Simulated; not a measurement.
# Ca2Sb2Ti2, a composed functional: a self-consistent calculation at fixed positions

Program: an electronic-structure code (development build), plane waves with its own PAW datasets. The cell is a known structure type with other elements put in, at an estimated volume. It was generated, and needn't be a real material.

## Input

Lengths are in Å, energies in eV and positions fractional. Keys for the starting density, mixing and convergence are left out.

```yaml
crystal:
  lattice:
    - [4.492519, 0.0, 0.0]
    - [-2.246259, 3.890636, 0.0]
    - [0.0, 0.0, 8.221985]
  atoms:
    - { symbol: Ca, position: [0.0, 0.0, 0.0] }
    - { symbol: Ca, position: [0.0, 0.0, 0.5] }
    - { symbol: Sb, position: [0.3333, 0.6667, 0.75] }
    - { symbol: Sb, position: [0.6666, 0.3333, 0.25] }
    - { symbol: Ti, position: [0.3333, 0.6667, 0.25], spin: 1.0 }
    - { symbol: Ti, position: [0.6666, 0.3333, 0.75], spin: 1.0 }
kpoints:
  mp_grid: { grid: [5, 5, 3], shift: [0, 0, 0] }
magnetization:
  spin_polarized: true
scf:
  occupations: { method: fermi_dirac }
hamiltonian:
  pseudopotentials: { kind: paw }
  xc:
    exchange: pbe
    correlation: pbe
    exx: [{ coeff: 0.362, omega: 0.532 }, { coeff: 0.053 }]
basis:
  ecutwfc: 420
```

## Result

- Free energy: -21616.0540 eV per cell, -3602.6757 eV per atom (its zero depends on the PAW datasets)
- Energy extrapolated to zero smearing: -21616.0166 eV per cell
- Valence electrons: 74
- k-points at the start of the run: 18
- Spin: collinear
- Total spin moment of the cell: about 5.7 μB

Electrons near each atom are the smooth valence density's integral over a sphere (radii in Å: Ca 1.40, Sb 1.40, Ti 1.40). The spheres may overlap, only waves up to 11 Å⁻¹ are summed, and the values aren't ionic charges. The spin moments are the program's own, from other spheres that don't overlap.

| Atom | Electrons | Spin moment, μB |
|---|---|---|
| Ca 1 | 8.46 | 0.23 |
| Ca 2 | 8.46 | 0.23 |
| Sb 3 | 13.45 | -0.05 |
| Sb 4 | 13.45 | -0.05 |
| Ti 5 | 11.03 | 1.65 |
| Ti 6 | 11.03 | 1.65 |

Long-wave Fourier components of the smooth valence density, as its integral over the cell times exp(-iG·r), in electrons:

| h k l | d, Å | Re | Im |
|---|---|---|---|
| 0 0 2 | 4.111 | -26.2 | 0.00 |
| 0 1 0 | 3.891 | -5.98 | 0.00 |
| 1 0 0 | 3.891 | -5.98 | -0.03 |
| 1 -1 0 | 3.891 | -5.98 | -0.03 |
| 0 1 1 | 3.517 | -3.28 | 0.00 |
| 0 1 -1 | 3.517 | 3.28 | 0.00 |
| 1 0 1 | 3.517 | 3.27 | -0.02 |
| 1 0 -1 | 3.517 | -3.27 | 0.02 |
| 1 -1 1 | 3.517 | -3.27 | 0.02 |
| 1 -1 -1 | 3.517 | 3.27 | -0.02 |
| 0 1 2 | 2.826 | 26.0 | 0.00 |
| 0 1 -2 | 2.826 | 26.0 | 0.00 |
| 1 0 2 | 2.826 | 26.0 | 0.02 |
| 1 0 -2 | 2.826 | 26.0 | 0.02 |

This state isn't known to be the ground state.
